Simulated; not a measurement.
# S6Ba2Ag2Dy2, PBE: a self-consistent calculation at fixed positions

Program: an electronic-structure code (development build), plane waves with its own PAW datasets. The cell is a known structure type with other elements put in, then strained and with its atoms displaced. It was generated, and needn't be a real material.

## Input

Lengths are in Å, energies in eV and positions fractional. Keys for the starting density, mixing and convergence are left out.

```yaml
crystal:
  lattice:
    - [-0.005847, 4.005429, 0.004091]
    - [8.606558, -2.015344, 0.062757]
    - [1.870552, -0.011279, -8.188676]
  atoms:
    - { symbol: S, position: [0.40834, 0.975869, 0.510702] }
    - { symbol: S, position: [0.66334, 0.309685, 0.689037] }
    - { symbol: S, position: [0.384255, 0.676455, 0.300979] }
    - { symbol: S, position: [0.942324, 0.984905, 0.984221] }
    - { symbol: S, position: [0.27614, 0.661356, 0.84026] }
    - { symbol: S, position: [0.693421, 0.33087, 0.160226] }
    - { symbol: Ba, position: [0.162761, 0.254869, 0.47361] }
    - { symbol: Ba, position: [0.87872, 0.729028, 0.528712] }
    - { symbol: Ag, position: [0.598461, 0.041002, 0.769678] }
    - { symbol: Ag, position: [0.509057, 0.92978, 0.206056] }
    - { symbol: Dy, position: [0.214166, 0.348479, 0.94295] }
    - { symbol: Dy, position: [0.821262, 0.669182, 0.079541] }
kpoints:
  mp_grid: { grid: [5, 2, 3], shift: [0.5, 0.5, 0.0] }
magnetization:
  spin_polarized: false
scf:
  occupations: { method: fermi_dirac }
  lower_state_search: "off"
hamiltonian:
  pseudopotentials: { kind: paw }
  xc: pbe
basis:
  ecutwfc: 420
```

## Result

- Free energy: -53711.2497 eV per cell, -4475.9375 eV per atom (its zero depends on the PAW datasets)
- Energy extrapolated to zero smearing: -53710.4347 eV per cell
- Valence electrons: 134
- k-points at the start of the run: 15
- Spin: not polarised

Electrons near each atom are the smooth valence density's integral over a sphere (radii in Å: S 1.32, Ba 1.40, Ag 1.40, Dy 1.40). The spheres may overlap, only waves up to 11 Å⁻¹ are summed, and the values aren't ionic charges.

| Atom | Electrons |
|---|---|
| S 1 | 5.49 |
| S 2 | 5.53 |
| S 3 | 5.70 |
| S 4 | 5.46 |
| S 5 | 5.36 |
| S 6 | 5.38 |
| Ba 7 | 7.49 |
| Ba 8 | 7.52 |
| Ag 9 | 18.29 |
| Ag 10 | 18.27 |
| Dy 11 | 17.85 |
| Dy 12 | 17.92 |

Long-wave Fourier components of the smooth valence density, as its integral over the cell times exp(-iG·r), in electrons:

| h k l | d, Å | Re | Im |
|---|---|---|---|
| 0 1 0 | 8.402 | 13.2 | 5.14 |
| 0 0 1 | 8.203 | 26.0 | -0.90 |
| 0 1 1 | 6.626 | 11.4 | 4.66 |
| 0 1 -1 | 5.324 | -32.0 | -1.30 |
| 0 2 0 | 4.201 | -2.63 | 5.94 |
| 0 2 1 | 4.116 | 10.8 | 11.2 |
| 0 0 2 | 4.101 | 0.83 | -7.32 |
| 0 1 2 | 4.045 | -8.78 | -5.98 |
| 1 -1 0 | 3.898 | -9.51 | 9.51 |
| 1 0 0 | 3.894 | -17.0 | 7.27 |
| 1 -1 -1 | 3.594 | 14.5 | 8.77 |
| 1 0 1 | 3.585 | 7.27 | 4.90 |
| 1 0 -1 | 3.454 | 0.99 | 0.78 |
| 1 -1 1 | 3.452 | 4.34 | 2.17 |

This state isn't known to be the ground state.
